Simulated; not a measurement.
# Y2PtSi4Al6, r2SCAN: a self-consistent calculation at fixed positions

Program: an electronic-structure code (development build), plane waves with its own PAW datasets. The cell is a slab in vacuum. It was generated, and needn't be a real material.

## Input

Lengths are in Å, energies in eV and positions fractional. Keys for the starting density, mixing and convergence are left out.

```yaml
crystal:
  lattice:
    - [4.116295, 0.0, 0.0]
    - [0.242805, -17.231178, 0.0]
    - [0.0, 0.0, 12.401956]
  atoms:
    - { symbol: "Y", position: [0.871735, 0.28515, 0.198072] }
    - { symbol: "Y", position: [0.881675, 0.667093, 0.275209] }
    - { symbol: Pt, position: [0.405754, 0.980585, 0.236926] }
    - { symbol: Si, position: [0.898005, 0.407632, 0.006459] }
    - { symbol: Si, position: [0.40655, 0.579441, 0.155006] }
    - { symbol: Si, position: [0.390351, 0.188669, 0.070457] }
    - { symbol: Si, position: [0.91715, 0.784521, 0.098233] }
    - { symbol: Al, position: [0.386995, 0.429233, 0.118717] }
    - { symbol: Al, position: [0.899487, 0.551882, 0.032434] }
    - { symbol: Al, position: [0.403389, 0.040805, 0.039385] }
    - { symbol: Al, position: [0.904381, 0.946401, 0.140334] }
    - { symbol: Al, position: [0.401397, 0.12546, 0.262689] }
    - { symbol: Al, position: [0.434896, 0.820293, 0.208371] }
kpoints:
  mp_grid: { grid: [5, 1, 1], shift: [0.5, 0.0, 0.0] }
magnetization:
  spin_polarized: false
scf:
  occupations: { method: gaussian, width: 0.0824 }
  lower_state_search: "off"
hamiltonian:
  pseudopotentials: { kind: paw }
  xc: r2scan
basis:
  ecutwfc: 500
```

## Result

- Free energy: -26046.7484 eV per cell, -2003.5960 eV per atom (its zero depends on the PAW datasets)
- Energy extrapolated to zero smearing: -26046.7283 eV per cell
- Valence electrons: 74
- k-points at the start of the run: 3
- Spin: not polarised

Electrons near each atom are the smooth valence density's integral over a sphere (radii in Å: Y 1.40, Pt 1.40, Si 1.40, Al 1.40). The spheres may overlap, only waves up to 11 Å⁻¹ are summed, and the values aren't ionic charges.

| Atom | Electrons |
|---|---|
| Y 1 | 8.66 |
| Y 2 | 8.74 |
| Pt 3 | 17.07 |
| Si 4 | 3.14 |
| Si 5 | 3.22 |
| Si 6 | 3.00 |
| Si 7 | 3.05 |
| Al 8 | 2.00 |
| Al 9 | 1.87 |
| Al 10 | 1.79 |
| Al 11 | 2.07 |
| Al 12 | 1.82 |
| Al 13 | 1.91 |

Long-wave Fourier components of the smooth valence density, as its integral over the cell times exp(-iG·r), in electrons:

| h k l | d, Å | Re | Im |
|---|---|---|---|
| 0 1 0 | 17.231 | 9.11 | 1.31 |
| 0 0 1 | 12.402 | 25.1 | -54.8 |
| 0 1 1 | 10.066 | 2.16 | -16.3 |
| 0 1 -1 | 10.066 | -5.44 | 6.79 |
| 0 2 0 | 8.616 | 6.34 | -0.52 |
| 0 2 1 | 7.076 | 0.88 | -0.29 |
| 0 2 -1 | 7.076 | 3.73 | 7.74 |
| 0 0 2 | 6.201 | -26.8 | -20.3 |
| 0 1 2 | 5.835 | -17.1 | -7.40 |
| 0 1 -2 | 5.835 | -8.44 | -3.89 |
| 0 3 0 | 5.744 | 21.6 | 9.17 |
| 0 3 1 | 5.212 | 9.63 | -21.7 |
| 0 3 -1 | 5.212 | -12.3 | 22.9 |
| 0 2 2 | 5.033 | 1.78 | 1.88 |

This state isn't known to be the ground state.
